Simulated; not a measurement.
# Se2Rb4, a composed functional: a self-consistent calculation at fixed positions

Program: an electronic-structure code (development build), plane waves with its own PAW datasets. The cell is strained, with displaced atoms. It was generated, and needn't be a real material.

## Input

Lengths are in Å, energies in eV and positions fractional. Keys for the starting density, mixing and convergence are left out.

```yaml
crystal:
  lattice:
    - [-4.221713, 0.035319, 3.964051]
    - [4.256247, 0.084485, 3.998585]
    - [0.049166, 8.132879, 0.119804]
  atoms:
    - { symbol: Se, position: [0.993947, 0.933209, 0.095162] }
    - { symbol: Se, position: [0.455191, 0.448214, 0.483674] }
    - { symbol: Rb, position: [0.981292, 0.536535, 0.23955] }
    - { symbol: Rb, position: [0.592081, 0.007151, 0.708756] }
    - { symbol: Rb, position: [0.020638, 0.530224, 0.770537] }
    - { symbol: Rb, position: [0.503905, 0.953413, 0.231694] }
kpoints:
  mp_grid: { grid: [3, 3, 3], shift: [0.5, 0.0, 0.0] }
magnetization:
  spin_polarized: false
scf:
  occupations: { method: fermi_dirac, width: 0.0128 }
  lower_state_search: "off"
hamiltonian:
  pseudopotentials: { kind: paw }
  xc: { exchange: slater, correlation: pbe }
basis:
  ecutwfc: 420
```

## Result

- Free energy: -23208.0782 eV per cell, -3868.0130 eV per atom (its zero depends on the PAW datasets)
- Energy extrapolated to zero smearing: -23208.0782 eV per cell
- Valence electrons: 68
- k-points at the start of the run: 14
- Spin: not polarised

Electrons near each atom are the smooth valence density's integral over a sphere (radii in Å: Se 1.40, Rb 1.40). The spheres may overlap, only waves up to 11 Å⁻¹ are summed, and the values aren't ionic charges.

| Atom | Electrons |
|---|---|
| Se 1 | 15.02 |
| Se 2 | 14.85 |
| Rb 3 | 7.58 |
| Rb 4 | 7.43 |
| Rb 5 | 7.43 |
| Rb 6 | 7.48 |

Long-wave Fourier components of the smooth valence density, as the integral over the cell of the density times exp(-iG·r), in electrons:

| h k l | d, Å | Re | Im |
|---|---|---|---|
| 0 0 1 | 8.130 | -2.18 | -10.6 |
| 0 1 0 | 5.827 | -0.50 | 5.84 |
| 1 0 0 | 5.779 | 1.63 | 0.38 |
| 0 1 1 | 4.804 | 26.5 | 3.90 |
| 1 0 1 | 4.741 | 24.7 | -2.00 |
| 1 0 -1 | 4.680 | 28.0 | 8.66 |
| 0 1 -1 | 4.670 | 16.3 | 15.2 |
| 1 -1 0 | 4.239 | 3.60 | -3.01 |
| 0 0 2 | 4.065 | -4.00 | -12.8 |
| 1 1 0 | 3.980 | 1.32 | 17.0 |
| 1 -1 -1 | 3.777 | 1.91 | 3.41 |
| 1 -1 1 | 3.741 | -8.24 | -11.3 |
| 1 1 1 | 3.617 | -2.91 | -9.06 |
| 1 1 -1 | 3.533 | 0.13 | 2.95 |

This state isn't known to be the ground state.
